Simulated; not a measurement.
# As2Zn2CuO8, r2SCAN: a self-consistent calculation at fixed positions

Program: an electronic-structure code (development build), plane waves with its own PAW datasets. The cell matches entry 1524665 of the Crystallography Open Database, at 0.976 times its volume per atom.

## Input

Lengths are in Å, energies in eV and positions fractional. Keys for the starting density, mixing and convergence are left out.

```yaml
crystal:
  lattice:
    - [5.05061, 0.0, 0.0]
    - [0.377625, 6.629838, 0.0]
    - [-1.978427, -1.703381, 4.56742]
  atoms:
    - { symbol: As, position: [0.8647, 0.2761, 0.138] }
    - { symbol: As, position: [0.1353, 0.7239, 0.862] }
    - { symbol: Zn, position: [0.2303, 0.1857, 0.7357] }
    - { symbol: Zn, position: [0.7697, 0.8143, 0.2643] }
    - { symbol: Cu, position: [0.5, 0.5, 0.5] }
    - { symbol: O, position: [0.6336, 0.1554, 0.7986] }
    - { symbol: O, position: [0.3664, 0.8446, 0.2014] }
    - { symbol: O, position: [0.1838, 0.3332, 0.129] }
    - { symbol: O, position: [0.8162, 0.6668, 0.871] }
    - { symbol: O, position: [0.733, 0.5045, 0.2921] }
    - { symbol: O, position: [0.267, 0.4955, 0.7079] }
    - { symbol: O, position: [0.9082, 0.1212, 0.3429] }
    - { symbol: O, position: [0.0918, 0.8788, 0.6571] }
kpoints:
  mp_grid: { grid: [4, 3, 4], shift: [0.5, 0.5, 0.5] }
magnetization:
  spin_polarized: false
scf:
  occupations: { method: gaussian, width: 0.0871 }
  lower_state_search: "off"
hamiltonian:
  pseudopotentials: { kind: paw }
  xc: r2scan
basis:
  ecutwfc: 500
```

## Result

- Free energy: -27557.2384 eV per cell, -2119.7876 eV per atom (its zero depends on the PAW datasets)
- Energy extrapolated to zero smearing: -27557.2241 eV per cell
- Valence electrons: 121
- k-points at the start of the run: 24
- Spin: not polarised

Electrons near each atom are the smooth valence density's integral over a sphere (radii in Å: As 1.40, Zn 1.40, Cu 1.40, O 0.95). The spheres may overlap, only waves up to 11 Å⁻¹ are summed, and the values aren't ionic charges.

| Atom | Electrons |
|---|---|
| As 1 | 16.96 |
| As 2 | 16.96 |
| Zn 3 | 11.61 |
| Zn 4 | 11.61 |
| Cu 5 | 18.99 |
| O 6 | 5.84 |
| O 7 | 5.84 |
| O 8 | 5.82 |
| O 9 | 5.82 |
| O 10 | 5.87 |
| O 11 | 5.87 |
| O 12 | 5.87 |
| O 13 | 5.87 |

Long-wave Fourier components of the smooth valence density, as its integral over the cell times exp(-iG·r), in electrons:

| h k l | d, Å | Re | Im |
|---|---|---|---|
| 0 1 0 | 6.212 | -15.7 | 0.00 |
| 1 0 0 | 4.663 | 6.70 | 0.00 |
| 0 0 1 | 4.567 | -0.96 | 0.00 |
| 0 1 -1 | 4.508 | 13.8 | 0.00 |
| 1 0 -1 | 4.145 | -10.6 | 0.00 |
| 1 1 -1 | 3.914 | 6.74 | 0.00 |
| 1 -1 0 | 3.889 | 14.4 | 0.00 |
| 1 1 0 | 3.588 | 16.5 | 0.00 |
| 0 1 1 | 3.187 | 6.16 | 0.00 |
| 0 2 -1 | 3.126 | -55.6 | 0.00 |
| 1 -1 -1 | 3.116 | -45.5 | 0.00 |
| 0 2 0 | 3.106 | -14.4 | 0.00 |
| 1 2 -1 | 2.838 | 20.1 | 0.00 |
| 1 -1 1 | 2.827 | -9.20 | 0.00 |

This state isn't known to be the ground state.
